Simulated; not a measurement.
# Sc2Ge2Au2, a composed functional: a self-consistent calculation at fixed positions

Program: an electronic-structure code (development build), plane waves with its own PAW datasets. The cell matches entry 1510169 of the Crystallography Open Database, at 0.987 times its volume per atom.

## Input

Lengths are in Å, energies in eV and positions fractional. Keys for the starting density, mixing and convergence are left out.

```yaml
crystal:
  lattice:
    - [2.144531, 3.714437, 0.0]
    - [-2.144531, 3.714437, 0.0]
    - [0.0, 0.0, 6.815391]
  atoms:
    - { symbol: Sc, position: [0.0, 0.0, 0.0012] }
    - { symbol: Sc, position: [0.0, 0.0, 0.5012] }
    - { symbol: Ge, position: [0.3333, 0.3334, 0.298] }
    - { symbol: Ge, position: [0.6666, 0.6667, 0.798] }
    - { symbol: Au, position: [0.3333, 0.3334, 0.7] }
    - { symbol: Au, position: [0.6666, 0.6667, 0.2] }
kpoints:
  mp_grid: { grid: [3, 3, 2], shift: [0, 0, 0] }
magnetization:
  spin_polarized: false
scf:
  occupations: { method: gaussian, width: 0.022 }
hamiltonian:
  pseudopotentials: { kind: paw }
  xc: { exchange: pbe, correlation: pbe, exx: { coeff: 0.076 } }
basis:
  ecutwfc: 420
```

## Result

The hybrid ran on the mesh above. Its free energy and density were then corrected to a 5×5×3 mesh, by adding the change that a PBE run showed between the two meshes.

- Free energy: -39165.3587 eV per cell, -6527.5598 eV per atom (its zero depends on the PAW datasets)
- Valence electrons: 88
- k-points at the start of the run: 8
- Spin: not polarised

Electrons near each atom are the smooth valence density's integral over a sphere (radii in Å: Sc 1.40, Ge 1.40, Au 1.40). The spheres may overlap, only waves up to 11 Å⁻¹ are summed, and the values aren't ionic charges.

| Atom | Electrons |
|---|---|
| Sc 1 | 9.55 |
| Sc 2 | 9.55 |
| Ge 3 | 13.19 |
| Ge 4 | 13.19 |
| Au 5 | 18.15 |
| Au 6 | 18.15 |

Long-wave Fourier components of the smooth valence density, as its integral over the cell times exp(-iG·r), in electrons:

| h k l | d, Å | Re | Im |
|---|---|---|---|
| 1 1 0 | 3.714 | -9.73 | 0.00 |
| 0 1 0 | 3.714 | -9.76 | 0.01 |
| 1 0 0 | 3.714 | -9.76 | -0.01 |
| 0 0 2 | 3.408 | -24.1 | -3.67 |
| 1 1 1 | 3.261 | -3.91 | -12.0 |
| 1 1 -1 | 3.261 | 3.91 | -12.0 |
| 0 1 1 | 3.261 | 3.91 | 12.0 |
| 0 1 -1 | 3.261 | -3.91 | 12.0 |
| 1 0 1 | 3.261 | 3.91 | 12.0 |
| 1 0 -1 | 3.261 | -3.91 | 12.0 |
| 1 1 2 | 2.511 | 25.6 | 0.60 |
| 1 1 -2 | 2.511 | 25.6 | -0.60 |
| 0 1 2 | 2.511 | 25.6 | 0.60 |
| 0 1 -2 | 2.511 | 25.6 | -0.61 |

This state isn't known to be the ground state.
